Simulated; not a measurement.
# Si12C12, PBE: a self-consistent calculation at fixed positions

Program: an electronic-structure code (development build), plane waves with its own PAW datasets. The cell is a slab in vacuum. It was generated, and needn't be a real material.

## Input

Lengths are in Å, energies in eV and positions fractional. Keys for the starting density, mixing and convergence are left out.

```yaml
crystal:
  lattice:
    - [3.116161, 0.0, 0.0]
    - [-1.553654, 2.714418, 0.0]
    - [0.0, 0.0, 45.08253724]
  atoms:
    - { symbol: Si, position: [0.097925, 0.871822, 0.18854307] }
    - { symbol: Si, position: [0.38791, 0.531705, 0.24759535] }
    - { symbol: Si, position: [0.901385, 0.180628, 0.2986836] }
    - { symbol: Si, position: [0.133496, 0.906044, 0.35220406] }
    - { symbol: Si, position: [0.578495, 0.593894, 0.40901768] }
    - { symbol: Si, position: [0.904902, 0.249911, 0.46187257] }
    - { symbol: Si, position: [0.220304, 0.889101, 0.51313338] }
    - { symbol: Si, position: [0.469363, 0.574765, 0.57546877] }
    - { symbol: Si, position: [0.850595, 0.211137, 0.62999352] }
    - { symbol: Si, position: [0.139591, 0.873549, 0.68252522] }
    - { symbol: Si, position: [0.453773, 0.474741, 0.73753203] }
    - { symbol: Si, position: [0.937114, 0.220992, 0.79704536] }
    - { symbol: C, position: [0.471859, 0.573498, 0.20207543] }
    - { symbol: C, position: [0.743834, 0.118466, 0.24859872] }
    - { symbol: C, position: [0.125521, 0.910269, 0.30806824] }
    - { symbol: C, position: [0.51078, 0.537123, 0.36497042] }
    - { symbol: C, position: [0.891674, 0.21954, 0.41487543] }
    - { symbol: C, position: [0.176011, 0.82656, 0.47564687] }
    - { symbol: C, position: [0.509354, 0.515824, 0.53400893] }
    - { symbol: C, position: [0.844329, 0.173898, 0.58878566] }
    - { symbol: C, position: [0.236608, 0.911685, 0.64171633] }
    - { symbol: C, position: [0.578318, 0.55107, 0.7008736] }
    - { symbol: C, position: [0.009677, 0.262579, 0.75681258] }
    - { symbol: C, position: [0.183801, 0.888152, 0.81145693] }
kpoints:
  mp_grid: { grid: [7, 7, 1], shift: [0.5, 0.5, 0.0] }
magnetization:
  spin_polarized: false
scf:
  occupations: { method: cold, width: 0.0234 }
  lower_state_search: "off"
hamiltonian:
  pseudopotentials: { kind: paw }
  xc: pbe
efield:
  axis: 3
  dipole_correction: true
  amplitude: -0.18
basis:
  ecutwfc: 420
```

## Result

- Free energy: -10624.6601 eV per cell, -442.6942 eV per atom (its zero depends on the PAW datasets)
- Energy extrapolated to zero smearing: -10624.6599 eV per cell
- Valence electrons: 96
- k-points at the start of the run: 25
- Spin: not polarised

Electrons near each atom are the smooth valence density's integral over a sphere (radii in Å: Si 1.40, C 1.06). The spheres may overlap, only waves up to 11 Å⁻¹ are summed, and the values aren't ionic charges.

| Atom | Electrons |
|---|---|
| Si 1 | 3.97 |
| Si 2 | 4.85 |
| Si 3 | 4.86 |
| Si 4 | 4.42 |
| Si 5 | 4.70 |
| Si 6 | 4.31 |
| Si 7 | 4.38 |
| Si 8 | 4.51 |
| Si 9 | 4.64 |
| Si 10 | 4.33 |
| Si 11 | 5.01 |
| Si 12 | 4.52 |
| C 13 | 4.06 |
| C 14 | 4.27 |
| C 15 | 4.44 |
| C 16 | 4.20 |
| C 17 | 4.25 |
| C 18 | 4.39 |
| C 19 | 3.97 |
| C 20 | 4.29 |
| C 21 | 4.29 |
| C 22 | 4.28 |
| C 23 | 4.30 |
| C 24 | 3.87 |

Long-wave Fourier components of the smooth valence density, as its integral over the cell times exp(-iG·r), in electrons:

| h k l | d, Å | Re | Im |
|---|---|---|---|
| 0 0 1 | 45.083 | -39.8 | -0.91 |
| 0 0 2 | 22.541 | -20.2 | 0.13 |
| 0 0 3 | 15.027 | 0.78 | 0.48 |
| 0 0 4 | 11.271 | 9.49 | 0.43 |
| 0 0 5 | 9.017 | 8.77 | -0.89 |
| 0 0 6 | 7.514 | -0.84 | -0.19 |
| 0 0 7 | 6.440 | -6.67 | 0.25 |
| 0 0 8 | 5.635 | -3.63 | 1.16 |
| 0 0 9 | 5.009 | -0.69 | -0.43 |
| 0 0 10 | 4.508 | 5.79 | -1.04 |
| 0 0 11 | 4.098 | 2.42 | -0.91 |
| 0 0 12 | 3.757 | -0.66 | 2.50 |
| 0 0 13 | 3.468 | -2.51 | -0.97 |
| 0 0 14 | 3.220 | -4.23 | 0.55 |

This state isn't known to be the ground state.
